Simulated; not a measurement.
# Ce2Co3In2, PBE +U: a self-consistent calculation at fixed positions

Program: an electronic-structure code (development build), plane waves with its own PAW datasets. The cell is a crystal's, with a point defect. It was generated, and needn't be a real material.

## Input

Lengths are in Å, energies in eV and positions fractional. Keys for the starting density, mixing and convergence are left out.

```yaml
crystal:
  lattice:
    - [-3.224668, 6.664982, 3.329751]
    - [3.101653, 0.020671, 3.165394]
    - [3.054256, 3.21325, 0.068069]
  atoms:
    - { symbol: Ce, position: [0.991856, 0.034329, 0.968545] }
    - { symbol: Ce, position: [0.47716, 0.471826, 0.049108] }
    - { symbol: Co, position: [0.105593, 0.3603, 0.250242] }
    - { symbol: Co, position: [0.387011, 0.137714, 0.780481] }
    - { symbol: Co, position: [0.870856, 0.604107, 0.725713] }
    - { symbol: In, position: [0.253638, 0.753327, 0.523331] }
    - { symbol: In, position: [0.747644, 0.248321, 0.509343] }
kpoints:
  mp_grid: { grid: [3, 5, 5], shift: [0.0, 0.0, 0.0] }
magnetization:
  spin_polarized: true
scf:
  occupations: { method: fermi_dirac }
hamiltonian:
  pseudopotentials: { kind: paw }
  xc: pbe
  hubbard:
    projectors: atomic
    sites:
      - { species: Ce, l: f, u_eff: 6.77 }
      - { species: Co, l: d, u_eff: 6.83 }
basis:
  ecutwfc: 420
```

## Result

- Free energy: -39713.5418 eV per cell, -5673.3631 eV per atom (its zero depends on the PAW datasets)
- Energy extrapolated to zero smearing: -39713.4913 eV per cell
- Valence electrons: 101
- k-points at the start of the run: 38
- Spin: collinear
- Total spin moment of the cell: about -2.1 μB

Electrons near each atom are the smooth valence density's integral over a sphere (radii in Å: Ce 1.40, Co 1.39, In 1.40). The spheres may overlap, only waves up to 11 Å⁻¹ are summed, and the values aren't ionic charges. The spin moments are the program's own, from other spheres that don't overlap.

| Atom | Electrons | Spin moment, μB |
|---|---|---|
| Ce 1 | 9.76 | -0.95 |
| Ce 2 | 9.66 | 0.95 |
| Co 3 | 16.78 | 1.83 |
| Co 4 | 16.77 | -1.84 |
| Co 5 | 16.71 | -1.88 |
| In 6 | 11.84 | 0.00 |
| In 7 | 11.73 | -0.01 |

Long-wave Fourier components of the smooth valence density, as its integral over the cell times exp(-iG·r), in electrons:

| h k l | d, Å | Re | Im |
|---|---|---|---|
| 1 0 0 | 7.551 | 11.2 | -9.66 |
| 1 0 1 | 3.823 | -12.1 | -12.6 |
| 0 1 0 | 3.787 | -10.7 | -15.4 |
| 2 0 0 | 3.776 | -0.78 | 16.7 |
| 0 1 1 | 3.749 | -6.23 | 4.35 |
| 1 1 1 | 3.680 | -8.58 | -10.3 |
| 1 -1 0 | 3.652 | -7.41 | -12.3 |
| 0 0 1 | 3.580 | -5.25 | 14.4 |
| 2 0 1 | 3.264 | -11.6 | -1.76 |
| 1 1 0 | 3.170 | -12.7 | -2.19 |
| 1 -1 -1 | 3.107 | -12.8 | 3.64 |
| 2 1 1 | 2.994 | 13.9 | 17.2 |
| 2 -1 0 | 2.945 | 7.46 | 10.9 |
| 1 0 -1 | 2.855 | 5.47 | 5.10 |

This state isn't known to be the ground state. An open f shell has many self-consistent states, and a run often ends in a higher one.
